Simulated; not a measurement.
# LaSi2IrAl, PBE: a self-consistent calculation at fixed positions

Program: an electronic-structure code (development build), plane waves with its own PAW datasets. The cell is a crystal's, with a point defect. It was generated, and needn't be a real material.

## Input

Lengths are in Å, energies in eV and positions fractional. Keys for the starting density, mixing and convergence are left out.

```yaml
crystal:
  lattice:
    - [0.00338, 4.322188, -0.003654]
    - [4.332162, 0.00338, -0.005649]
    - [2.174261, 2.166983, -5.007605]
  atoms:
    - { symbol: La, position: [0.984515, 0.030585, 0.968003] }
    - { symbol: Si, position: [0.77587, 0.237297, 0.448693] }
    - { symbol: Si, position: [0.290822, 0.787376, 0.481864] }
    - { symbol: Ir, position: [0.595518, 0.614936, 0.709829] }
    - { symbol: Al, position: [0.379925, 0.456588, 0.152916] }
kpoints:
  mp_grid: { grid: [5, 5, 4], shift: [0.5, 0.5, 0.5] }
magnetization:
  spin_polarized: false
scf:
  occupations: { method: fermi_dirac }
  lower_state_search: "off"
hamiltonian:
  pseudopotentials: { kind: paw }
  xc: pbe
basis:
  ecutwfc: 420
```

## Result

- Free energy: -19997.3608 eV per cell, -3999.4722 eV per atom (its zero depends on the PAW datasets)
- Energy extrapolated to zero smearing: -19997.3373 eV per cell
- Valence electrons: 39
- k-points at the start of the run: 50
- Spin: not polarised

Electrons near each atom are the smooth valence density's integral over a sphere (radii in Å: La 1.40, Si 1.40, Ir 1.40, Al 1.40). The spheres may overlap, only waves up to 11 Å⁻¹ are summed, and the values aren't ionic charges.

| Atom | Electrons |
|---|---|
| La 1 | 8.26 |
| Si 2 | 3.43 |
| Si 3 | 3.71 |
| Ir 4 | 16.38 |
| Al 5 | 2.59 |

Long-wave Fourier components of the smooth valence density, as its integral over the cell times exp(-iG·r), in electrons:

| h k l | d, Å | Re | Im |
|---|---|---|---|
| 0 0 1 | 5.003 | -0.15 | 12.5 |
| 0 1 1 | 3.979 | -1.65 | -10.5 |
| 0 1 0 | 3.972 | -4.12 | 6.73 |
| 1 0 1 | 3.970 | 0.82 | -9.76 |
| 1 0 0 | 3.965 | -5.48 | 6.80 |
| 1 1 1 | 3.062 | 11.4 | 5.59 |
| 1 -1 0 | 3.057 | 12.3 | 3.08 |
| 0 1 2 | 2.646 | 11.9 | -0.80 |
| 1 0 2 | 2.643 | 10.9 | 0.85 |
| 0 1 -1 | 2.639 | 9.89 | 3.45 |
| 1 0 -1 | 2.638 | 9.46 | 5.21 |
| 1 1 2 | 2.615 | -1.65 | 7.14 |
| 1 -1 -1 | 2.610 | 3.16 | -8.45 |
| 1 1 0 | 2.608 | 6.45 | -8.74 |

This state isn't known to be the ground state.
